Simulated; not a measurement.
# GeSrP2O7, PBE: a self-consistent calculation at fixed positions

Program: an electronic-structure code (development build), plane waves with its own PAW datasets. The cell is a crystal's, with a point defect. It was generated, and needn't be a real material.

## Input

Lengths are in Å, energies in eV and positions fractional. Keys for the starting density, mixing and convergence are left out.

```yaml
crystal:
  lattice:
    - [3.951261, 2.552459, -0.016879]
    - [3.969962, -2.581474, -0.027648]
    - [0.566316, -0.017502, -7.428679]
  atoms:
    - { symbol: Ge, position: [0.030794, 0.972239, 0.994534] }
    - { symbol: Sr, position: [0.965909, 0.002679, 0.509947] }
    - { symbol: P, position: [0.382673, 0.36567, 0.801277] }
    - { symbol: P, position: [0.65786, 0.596015, 0.222972] }
    - { symbol: O, position: [0.791522, 0.744066, 0.053925] }
    - { symbol: O, position: [0.310427, 0.367979, 0.595111] }
    - { symbol: O, position: [0.724966, 0.690509, 0.383606] }
    - { symbol: O, position: [0.717928, 0.251928, 0.794444] }
    - { symbol: O, position: [0.775386, 0.279684, 0.219957] }
    - { symbol: O, position: [0.245573, 0.787076, 0.171444] }
    - { symbol: O, position: [0.261016, 0.693567, 0.838079] }
kpoints:
  mp_grid: { grid: [4, 4, 3], shift: [0.5, 0.0, 0.0] }
magnetization:
  spin_polarized: false
scf:
  occupations: { method: cold, width: 0.0188 }
  lower_state_search: "off"
hamiltonian:
  pseudopotentials: { kind: paw }
  xc: pbe
basis:
  ecutwfc: 420
```

## Result

- Free energy: -13324.6182 eV per cell, -1211.3289 eV per atom (its zero depends on the PAW datasets)
- Energy extrapolated to zero smearing: -13324.6182 eV per cell
- Valence electrons: 76
- k-points at the start of the run: 24
- Spin: not polarised

Electrons near each atom are the smooth valence density's integral over a sphere (radii in Å: Ge 1.40, Sr 1.40, P 1.39, O 0.95). The spheres may overlap, only waves up to 11 Å⁻¹ are summed, and the values aren't ionic charges.

| Atom | Electrons |
|---|---|
| Ge 1 | 14.29 |
| Sr 2 | 8.00 |
| P 3 | 9.09 |
| P 4 | 10.12 |
| O 5 | 5.88 |
| O 6 | 5.79 |
| O 7 | 6.04 |
| O 8 | 6.00 |
| O 9 | 6.09 |
| O 10 | 5.86 |
| O 11 | 6.09 |

Long-wave Fourier components of the smooth valence density, as its integral over the cell times exp(-iG·r), in electrons:

| h k l | d, Å | Re | Im |
|---|---|---|---|
| 0 0 1 | 7.425 | 11.1 | -1.97 |
| 0 1 0 | 4.318 | 5.94 | 7.10 |
| 1 0 0 | 4.290 | 11.8 | 4.79 |
| 1 1 0 | 3.947 | 24.4 | 3.77 |
| 0 1 1 | 3.813 | 17.6 | 7.20 |
| 1 0 1 | 3.782 | 18.2 | -4.40 |
| 0 0 2 | 3.713 | 4.68 | -0.97 |
| 0 1 -1 | 3.657 | -2.69 | 9.46 |
| 1 0 -1 | 3.651 | -3.77 | 1.33 |
| 1 1 1 | 3.610 | -0.52 | 2.13 |
| 1 1 -1 | 3.373 | 23.8 | -5.25 |
| 0 1 2 | 2.885 | 11.9 | 7.10 |
| 1 0 2 | 2.866 | 10.5 | -3.59 |
| 1 1 2 | 2.822 | -0.12 | 4.90 |

This state isn't known to be the ground state.
